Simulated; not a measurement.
# BiRb2NaF6, a composed functional: a self-consistent calculation at fixed positions

Program: an electronic-structure code (development build), plane waves with its own PAW datasets. The cell is strained, with displaced atoms. It was generated, and needn't be a real material.

## Input

Lengths are in Å, energies in eV and positions fractional. Keys for the starting density, mixing and convergence are left out.

```yaml
crystal:
  lattice:
    - [0.137275, 4.382344, 4.388373]
    - [4.623558, 0.092363, 4.433285]
    - [4.70128, 4.504978, 0.014641]
  atoms:
    - { symbol: Bi, position: [0.02793, 0.992159, 0.968035] }
    - { symbol: Rb, position: [0.259143, 0.240219, 0.227876] }
    - { symbol: Rb, position: [0.770657, 0.754224, 0.743183] }
    - { symbol: Na, position: [0.558517, 0.467995, 0.493327] }
    - { symbol: F, position: [0.740663, 0.273789, 0.243368] }
    - { symbol: F, position: [0.262564, 0.723957, 0.261511] }
    - { symbol: F, position: [0.206742, 0.81645, 0.771628] }
    - { symbol: F, position: [0.741845, 0.271102, 0.787793] }
    - { symbol: F, position: [0.196965, 0.254131, 0.773215] }
    - { symbol: F, position: [0.742814, 0.73187, 0.252507] }
kpoints:
  mp_grid: { grid: [4, 4, 4], shift: [0.0, 0.5, 0.5] }
magnetization:
  spin_polarized: false
scf:
  occupations: { method: gaussian, width: 0.0454 }
  lower_state_search: "off"
hamiltonian:
  pseudopotentials: { kind: paw }
  xc: { exchange: slater, correlation: lyp }
basis:
  ecutwfc: 420
```

## Result

- Free energy: -24402.8312 eV per cell, -2440.2831 eV per atom (its zero depends on the PAW datasets)
- Energy extrapolated to zero smearing: -24402.8312 eV per cell
- Valence electrons: 84
- k-points at the start of the run: 32
- Spin: not polarised

Electrons near each atom are the smooth valence density's integral over a sphere (radii in Å: Bi 1.40, Rb 1.40, Na 1.40, F 0.96). The spheres may overlap, only waves up to 11 Å⁻¹ are summed, and the values aren't ionic charges.

| Atom | Electrons |
|---|---|
| Bi 1 | 13.79 |
| Rb 2 | 7.41 |
| Rb 3 | 7.41 |
| Na 4 | 8.72 |
| F 5 | 6.63 |
| F 6 | 6.62 |
| F 7 | 6.91 |
| F 8 | 6.69 |
| F 9 | 6.74 |
| F 10 | 6.65 |

Long-wave Fourier components of the smooth valence density, as its integral over the cell times exp(-iG·r), in electrons:

| h k l | d, Å | Re | Im |
|---|---|---|---|
| 1 1 1 | 5.243 | 5.74 | 1.04 |
| 0 0 1 | 5.222 | 7.14 | 1.22 |
| 0 1 0 | 5.105 | 3.04 | -1.55 |
| 1 0 0 | 5.036 | 6.67 | 1.66 |
| 0 1 1 | 4.590 | 19.1 | 4.95 |
| 1 1 0 | 4.403 | 19.0 | -6.03 |
| 1 0 1 | 4.394 | 18.5 | 2.88 |
| 1 1 2 | 3.252 | 13.8 | 9.15 |
| 1 2 1 | 3.199 | 13.6 | 2.88 |
| 1 0 -1 | 3.156 | 12.2 | -11.0 |
| 0 1 -1 | 3.122 | 12.2 | -6.66 |
| 1 -1 0 | 3.100 | 12.3 | -9.20 |
| 2 1 1 | 3.099 | 12.3 | -6.54 |
| 1 2 2 | 2.792 | 1.65 | 2.10 |

This state isn't known to be the ground state.
